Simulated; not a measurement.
# LiPd4Pb2, r2SCAN: a self-consistent calculation at fixed positions

Program: an electronic-structure code (development build), plane waves with its own PAW datasets. The system is an isolated atom, molecule or cluster in a periodic box.

## Input

Lengths are in Å, energies in eV and positions fractional. Keys for the starting density, mixing and convergence are left out.

```yaml
crystal:
  lattice:
    - [13.710564, 0.0, 0.0]
    - [0.0, 11.844279, 0.0]
    - [0.0, 0.0, 11.647127]
  atoms:
    - { symbol: Li, position: [0.455614906, 0.490094623, 0.631778768] }
    - { symbol: Pd, position: [0.321092099, 0.637907938, 0.541632048] }
    - { symbol: Pb, position: [0.402264414, 0.516037972, 0.368221232] }
    - { symbol: Pd, position: [0.551673173, 0.633948917, 0.479308697] }
    - { symbol: Pd, position: [0.312804013, 0.372083628, 0.51568454] }
    - { symbol: Pd, position: [0.54540758, 0.362092062, 0.444084449] }
    - { symbol: Pb, position: [0.687195987, 0.483305268, 0.562099916] }
kpoints:
  mp_grid: { grid: [1, 1, 1], shift: [0.0, 0.0, 0.0] }
magnetization:
  spin_polarized: false
scf:
  occupations: { method: fermi_dirac, width: 0.0105 }
  lower_state_search: "off"
hamiltonian:
  pseudopotentials: { kind: paw }
  xc: r2scan
basis:
  ecutwfc: 500
```

## Result

- Free energy: -51981.3524 eV per cell, -7425.9075 eV per atom (its zero depends on the PAW datasets)
- Energy extrapolated to zero smearing: -51981.3451 eV per cell
- Valence electrons: 103
- k-points at the start of the run: 1
- Spin: not polarised

Electrons near each atom are the smooth valence density's integral over a sphere (radii in Å: Li 1.40, Pd 1.40, Pb 1.40). The spheres may overlap, only waves up to 11 Å⁻¹ are summed, and the values aren't ionic charges.

| Atom | Electrons |
|---|---|
| Li 1 | 2.48 |
| Pd 2 | 17.06 |
| Pb 3 | 12.03 |
| Pd 4 | 17.10 |
| Pd 5 | 17.06 |
| Pd 6 | 17.08 |
| Pb 7 | 11.92 |

Long-wave Fourier components of the smooth valence density, as its integral over the cell times exp(-iG·r), in electrons:

| h k l | d, Å | Re | Im |
|---|---|---|---|
| 1 0 0 | 13.711 | -66.9 | -17.8 |
| 0 1 0 | 11.844 | -75.8 | 0.26 |
| 0 0 1 | 11.647 | -91.2 | -4.82 |
| 1 1 0 | 8.963 | 50.7 | 9.76 |
| 1 -1 0 | 8.963 | 46.8 | 11.5 |
| 1 0 1 | 8.877 | 57.2 | 24.5 |
| 1 0 -1 | 8.877 | 60.1 | 6.09 |
| 0 1 1 | 8.305 | 62.6 | 3.65 |
| 0 1 -1 | 8.305 | 69.3 | -4.18 |
| 1 1 1 | 7.103 | -36.5 | -13.6 |
| 1 1 -1 | 7.103 | -49.2 | -1.41 |
| 1 -1 1 | 7.103 | -39.6 | -17.8 |
| 1 -1 -1 | 7.103 | -42.0 | -1.43 |
| 2 0 0 | 6.855 | 2.87 | 9.88 |

This state isn't known to be the ground state.
